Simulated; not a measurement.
# TiOs, PBE: a self-consistent calculation at fixed positions

Program: an electronic-structure code (development build), plane waves with its own PAW datasets. The cell matches entry 1523502 of the Crystallography Open Database, at 0.984 times its volume per atom.

## Input

Lengths are in Å, energies in eV and positions fractional. Keys for the starting density, mixing and convergence are left out.

```yaml
crystal:
  lattice:
    - [3.053542, 0.0, 0.0]
    - [0.0, 3.053542, 0.0]
    - [0.0, 0.0, 3.053542]
  atoms:
    - { symbol: Ti, position: [0.5, 0.5, 0.5] }
    - { symbol: Os, position: [0.0, 0.0, 0.0] }
kpoints:
  mp_grid: { grid: [6, 6, 6], shift: [0.5, 0.5, 0.5] }
magnetization:
  spin_polarized: false
scf:
  occupations: { method: gaussian, width: 0.0275 }
  lower_state_search: "off"
hamiltonian:
  pseudopotentials: { kind: paw }
  xc: pbe
basis:
  ecutwfc: 420
```

## Result

- Free energy: -13885.5643 eV per cell, -6942.7822 eV per atom (its zero depends on the PAW datasets)
- Energy extrapolated to zero smearing: -13885.5643 eV per cell
- Valence electrons: 28
- k-points at the start of the run: 10
- Spin: not polarised

Electrons near each atom are the smooth valence density's integral over a sphere (radii in Å: Ti 1.40, Os 1.40). The spheres may overlap, only waves up to 11 Å⁻¹ are summed, and the values aren't ionic charges.

| Atom | Electrons |
|---|---|
| Ti 1 | 11.44 |
| Os 2 | 15.05 |

Long-wave Fourier components of the smooth valence density, as its integral over the cell times exp(-iG·r), in electrons:

| h k l | d, Å | Re | Im |
|---|---|---|---|
| 0 0 1 | 3.054 | 1.85 | 0.00 |
| 0 1 0 | 3.054 | 1.85 | 0.00 |
| 1 0 0 | 3.054 | 1.85 | 0.00 |
| 0 1 1 | 2.159 | 11.0 | 0.00 |
| 0 1 -1 | 2.159 | 11.0 | 0.00 |
| 1 0 1 | 2.159 | 11.0 | 0.00 |
| 1 0 -1 | 2.159 | 11.0 | 0.00 |
| 1 1 0 | 2.159 | 11.0 | 0.00 |
| 1 -1 0 | 2.159 | 11.0 | 0.00 |
| 1 1 1 | 1.763 | -0.12 | 0.00 |
| 1 1 -1 | 1.763 | -0.12 | 0.00 |
| 1 -1 1 | 1.763 | -0.12 | 0.00 |
| 1 -1 -1 | 1.763 | -0.12 | 0.00 |
| 0 0 2 | 1.527 | 5.72 | 0.00 |

This state isn't known to be the ground state.
